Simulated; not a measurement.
# GeI2Pt4Al4Ca4, revPBE: a self-consistent calculation at fixed positions

Program: an electronic-structure code (development build), plane waves with its own PAW datasets. The cell is a stack of two films. It was generated, and needn't be a real material.

## Input

Lengths are in Å, energies in eV and positions fractional. Keys for the starting density, mixing and convergence are left out.

```yaml
crystal:
  lattice:
    - [4.305283, 0.026599, 0.045424]
    - [-0.045653, -7.216773, -0.0459]
    - [0.129149, 0.076033, 11.765186]
  atoms:
    - { symbol: Ge, position: [0.773428, 0.632189, 0.167303] }
    - { symbol: I, position: [0.272893, 0.869573, 0.100265] }
    - { symbol: I, position: [0.27526, 0.368845, 0.094056] }
    - { symbol: Pt, position: [0.920191, 0.618776, 0.708163] }
    - { symbol: Pt, position: [0.346953, 0.112776, 0.659108] }
    - { symbol: Pt, position: [0.87393, 0.906621, 0.386725] }
    - { symbol: Pt, position: [0.380811, 0.391409, 0.338447] }
    - { symbol: Al, position: [0.890444, 0.57538, 0.942252] }
    - { symbol: Al, position: [0.374178, 0.064533, 0.424309] }
    - { symbol: Al, position: [0.855105, 0.939401, 0.629944] }
    - { symbol: Al, position: [0.346677, 0.460039, 0.754995] }
    - { symbol: Ca, position: [0.39596, 0.661797, 0.504255] }
    - { symbol: Ca, position: [0.902114, 0.180545, 0.860644] }
    - { symbol: Ca, position: [0.376869, 0.81306, 0.831302] }
    - { symbol: Ca, position: [0.914372, 0.348999, 0.527401] }
kpoints:
  mp_grid: { grid: [4, 3, 2], shift: [0.5, 0.5, 0.5] }
magnetization:
  spin_polarized: false
scf:
  occupations: { method: fermi_dirac }
  lower_state_search: "off"
hamiltonian:
  pseudopotentials: { kind: paw }
  xc: revpbe
basis:
  ecutwfc: 420
```

## Result

- Free energy: -78912.9370 eV per cell, -5260.8625 eV per atom (its zero depends on the PAW datasets)
- Energy extrapolated to zero smearing: -78912.8185 eV per cell
- Valence electrons: 172
- k-points at the start of the run: 12
- Spin: not polarised

Electrons near each atom are the smooth valence density's integral over a sphere (radii in Å: Ge 1.40, I 1.40, Pt 1.40, Al 1.40, Ca 1.40). The spheres may overlap, only waves up to 11 Å⁻¹ are summed, and the values aren't ionic charges.

| Atom | Electrons |
|---|---|
| Ge 1 | 12.61 |
| I 2 | 15.09 |
| I 3 | 15.10 |
| Pt 4 | 17.20 |
| Pt 5 | 17.05 |
| Pt 6 | 16.94 |
| Pt 7 | 16.91 |
| Al 8 | 1.96 |
| Al 9 | 2.22 |
| Al 10 | 2.24 |
| Al 11 | 2.39 |
| Ca 12 | 8.57 |
| Ca 13 | 8.44 |
| Ca 14 | 8.64 |
| Ca 15 | 8.53 |

Long-wave Fourier components of the smooth valence density, as its integral over the cell times exp(-iG·r), in electrons:

| h k l | d, Å | Re | Im |
|---|---|---|---|
| 0 0 1 | 11.762 | -12.7 | -3.38 |
| 0 1 0 | 7.216 | -10.0 | 9.58 |
| 0 1 -1 | 6.186 | -6.25 | -4.75 |
| 0 1 1 | 6.116 | -0.04 | 15.4 |
| 0 0 2 | 5.881 | -10.5 | -17.6 |
| 0 1 -2 | 4.587 | 1.76 | -15.0 |
| 0 1 2 | 4.531 | 9.55 | 3.83 |
| 1 0 0 | 4.304 | 2.93 | -20.4 |
| 1 0 1 | 4.070 | -3.95 | -1.85 |
| 1 0 -1 | 4.014 | 1.32 | -20.4 |
| 0 0 3 | 3.921 | 1.60 | -37.5 |
| 1 -1 0 | 3.717 | 16.5 | -12.5 |
| 1 1 0 | 3.677 | -16.9 | 2.33 |
| 0 2 0 | 3.608 | -3.34 | 11.3 |

This state isn't known to be the ground state.
